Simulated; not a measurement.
# Ru2LuSi2, r2SCAN: a self-consistent calculation at fixed positions

Program: an electronic-structure code (development build), plane waves with its own PAW datasets. The cell is a known structure type with other elements put in, at an estimated volume. It was generated, and needn't be a real material.

## Input

Lengths are in Å, energies in eV and positions fractional. Keys for the starting density, mixing and convergence are left out.

```yaml
crystal:
  lattice:
    - [0.0, 4.123557, 0.0]
    - [4.123557, 0.0, 0.0]
    - [2.061779, 2.061779, -4.791182]
  atoms:
    - { symbol: Ru, position: [0.75, 0.25, 0.5] }
    - { symbol: Ru, position: [0.25, 0.75, 0.5] }
    - { symbol: Lu, position: [0.0, 0.0, 0.0] }
    - { symbol: Si, position: [0.375, 0.375, 0.25] }
    - { symbol: Si, position: [0.625, 0.625, 0.75] }
kpoints:
  mp_grid: { grid: [5, 5, 4], shift: [0.5, 0.5, 0.5] }
magnetization:
  spin_polarized: false
scf:
  occupations: { method: fermi_dirac }
  lower_state_search: "off"
hamiltonian:
  pseudopotentials: { kind: paw }
  xc: r2scan
basis:
  ecutwfc: 500
```

## Result

- Free energy: -27807.8769 eV per cell, -5561.5754 eV per atom (its zero depends on the PAW datasets)
- Energy extrapolated to zero smearing: -27807.8348 eV per cell
- Valence electrons: 65
- k-points at the start of the run: 30
- Spin: not polarised

Electrons near each atom are the smooth valence density's integral over a sphere (radii in Å: Ru 1.40, Lu 1.40, Si 1.40). The spheres may overlap, only waves up to 11 Å⁻¹ are summed, and the values aren't ionic charges.

| Atom | Electrons |
|---|---|
| Ru 1 | 15.52 |
| Ru 2 | 15.52 |
| Lu 3 | 22.78 |
| Si 4 | 4.04 |
| Si 5 | 4.04 |

Long-wave Fourier components of the smooth valence density, as its integral over the cell times exp(-iG·r), in electrons:

| h k l | d, Å | Re | Im |
|---|---|---|---|
| 0 0 1 | 4.791 | -5.10 | 0.00 |
| 0 1 1 | 3.788 | 16.7 | 0.00 |
| 1 0 1 | 3.788 | 16.7 | 0.00 |
| 0 1 0 | 3.788 | 16.7 | 0.00 |
| 1 0 0 | 3.788 | 16.7 | 0.00 |
| 0 1 -1 | 2.525 | 16.1 | 0.00 |
| 1 0 -1 | 2.525 | 16.1 | 0.00 |
| 0 1 2 | 2.525 | 16.1 | 0.00 |
| 1 0 2 | 2.525 | 16.1 | 0.00 |
| 1 1 0 | 2.491 | 31.0 | 0.00 |
| 1 -1 1 | 2.491 | 31.0 | 0.00 |
| 1 -1 -1 | 2.491 | 31.0 | 0.00 |
| 1 1 2 | 2.491 | 31.0 | 0.00 |
| 0 0 2 | 2.396 | 28.7 | 0.00 |

This state isn't known to be the ground state.
